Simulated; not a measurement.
# AsBi3, a composed functional: a self-consistent calculation at fixed positions

Program: an electronic-structure code (development build), plane waves with its own PAW datasets. The cell is a known structure type with other elements put in, at an estimated volume. It was generated, and needn't be a real material.

## Input

Lengths are in Å, energies in eV and positions fractional. Keys for the starting density, mixing and convergence are left out.

```yaml
crystal:
  lattice:
    - [4.871158, 0.0, 0.0]
    - [0.0, 4.871158, 0.0]
    - [0.0, 0.0, 4.871158]
  atoms:
    - { symbol: As, position: [0.0, 0.0, 0.0] }
    - { symbol: Bi, position: [0.0, 0.5, 0.5] }
    - { symbol: Bi, position: [0.5, 0.0, 0.5] }
    - { symbol: Bi, position: [0.5, 0.5, 0.0] }
kpoints:
  mp_grid: { grid: [2, 2, 2], shift: [0, 0, 0] }
magnetization:
  spin_polarized: false
scf:
  occupations: { method: fermi_dirac }
hamiltonian:
  pseudopotentials: { kind: paw }
  xc: { exchange: pbe, correlation: pbe, exx: { coeff: 0.062 } }
basis:
  ecutwfc: 420
```

## Result

The hybrid ran on the mesh above. Its free energy and density were then corrected to a 4×4×4 mesh, by adding the change that a PBE run showed between the two meshes.

- Free energy: -42045.1403 eV per cell, -10511.2851 eV per atom (its zero depends on the PAW datasets)
- Valence electrons: 60
- k-points at the start of the run: 4
- Spin: not polarised

Electrons near each atom are the smooth valence density's integral over a sphere (radii in Å: As 1.40, Bi 1.40). The spheres may overlap, only waves up to 11 Å⁻¹ are summed, and the values aren't ionic charges.

| Atom | Electrons |
|---|---|
| As 1 | 13.66 |
| Bi 2 | 12.70 |
| Bi 3 | 12.70 |
| Bi 4 | 12.70 |

Long-wave Fourier components of the smooth valence density, as its integral over the cell times exp(-iG·r), in electrons:

| h k l | d, Å | Re | Im |
|---|---|---|---|
| 0 0 1 | 4.871 | 1.24 | 0.00 |
| 0 1 0 | 4.871 | 1.24 | 0.00 |
| 1 0 0 | 4.871 | 1.24 | 0.00 |
| 0 1 1 | 3.444 | 1.92 | 0.00 |
| 0 1 -1 | 3.444 | 1.92 | 0.00 |
| 1 0 1 | 3.444 | 1.92 | 0.00 |
| 1 0 -1 | 3.444 | 1.92 | 0.00 |
| 1 1 0 | 3.444 | 1.92 | 0.00 |
| 1 -1 0 | 3.444 | 1.92 | 0.00 |
| 1 1 1 | 2.812 | 31.4 | 0.00 |
| 1 1 -1 | 2.812 | 31.4 | 0.00 |
| 1 -1 1 | 2.812 | 31.4 | 0.00 |
| 1 -1 -1 | 2.812 | 31.4 | 0.00 |
| 0 0 2 | 2.436 | 26.7 | 0.00 |

This state isn't known to be the ground state.
